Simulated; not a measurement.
# PdCe, PBE: a self-consistent calculation at fixed positions

Program: an electronic-structure code (development build), plane waves with its own PAW datasets. The cell is a known structure type with other elements put in, then strained and with its atoms displaced. It was generated, and needn't be a real material.

## Input

Lengths are in Å, energies in eV and positions fractional. Keys for the starting density, mixing and convergence are left out.

```yaml
crystal:
  lattice:
    - [3.522221, 0.026266, -0.025277]
    - [0.026266, 3.474079, 0.057719]
    - [-0.028059, 0.064071, 3.849348]
  atoms:
    - { symbol: Pd, position: [0.963977, 0.00651, 0.025625] }
    - { symbol: Ce, position: [0.493677, 0.363736, 0.431747] }
kpoints:
  mp_grid: { grid: [5, 5, 5], shift: [0.0, 0.5, 0.0] }
magnetization:
  spin_polarized: false
scf:
  occupations: { method: fermi_dirac }
  lower_state_search: "off"
hamiltonian:
  pseudopotentials: { kind: paw }
  xc: pbe
basis:
  ecutwfc: 420
```

## Result

- Free energy: -13549.3364 eV per cell, -6774.6682 eV per atom (its zero depends on the PAW datasets)
- Energy extrapolated to zero smearing: -13549.2289 eV per cell
- Valence electrons: 30
- k-points at the start of the run: 63
- Spin: not polarised

Electrons near each atom are the smooth valence density's integral over a sphere (radii in Å: Pd 1.40, Ce 1.40). The spheres may overlap, only waves up to 11 Å⁻¹ are summed, and the values aren't ionic charges.

| Atom | Electrons |
|---|---|
| Pd 1 | 17.38 |
| Ce 2 | 9.47 |

Long-wave Fourier components of the smooth valence density, as its integral over the cell times exp(-iG·r), in electrons:

| h k l | d, Å | Re | Im |
|---|---|---|---|
| 0 0 1 | 3.847 | 7.67 | -4.93 |
| 1 0 0 | 3.522 | 6.95 | 2.72 |
| 0 1 0 | 3.472 | 9.21 | -4.87 |
| 0 1 1 | 2.622 | 11.0 | 1.24 |
| 1 0 -1 | 2.617 | 12.7 | 2.57 |
| 1 0 1 | 2.579 | 13.1 | 2.18 |
| 0 1 -1 | 2.536 | 12.9 | 2.56 |
| 1 1 0 | 2.492 | 11.6 | 4.24 |
| 1 -1 0 | 2.454 | 11.3 | 0.37 |
| 1 1 1 | 2.104 | 7.40 | -1.72 |
| 1 -1 -1 | 2.101 | 6.51 | 5.14 |
| 1 1 -1 | 2.079 | 5.64 | 1.80 |
| 1 -1 1 | 2.038 | 5.90 | 1.45 |
| 0 0 2 | 1.924 | 7.33 | -1.31 |

This state isn't known to be the ground state.
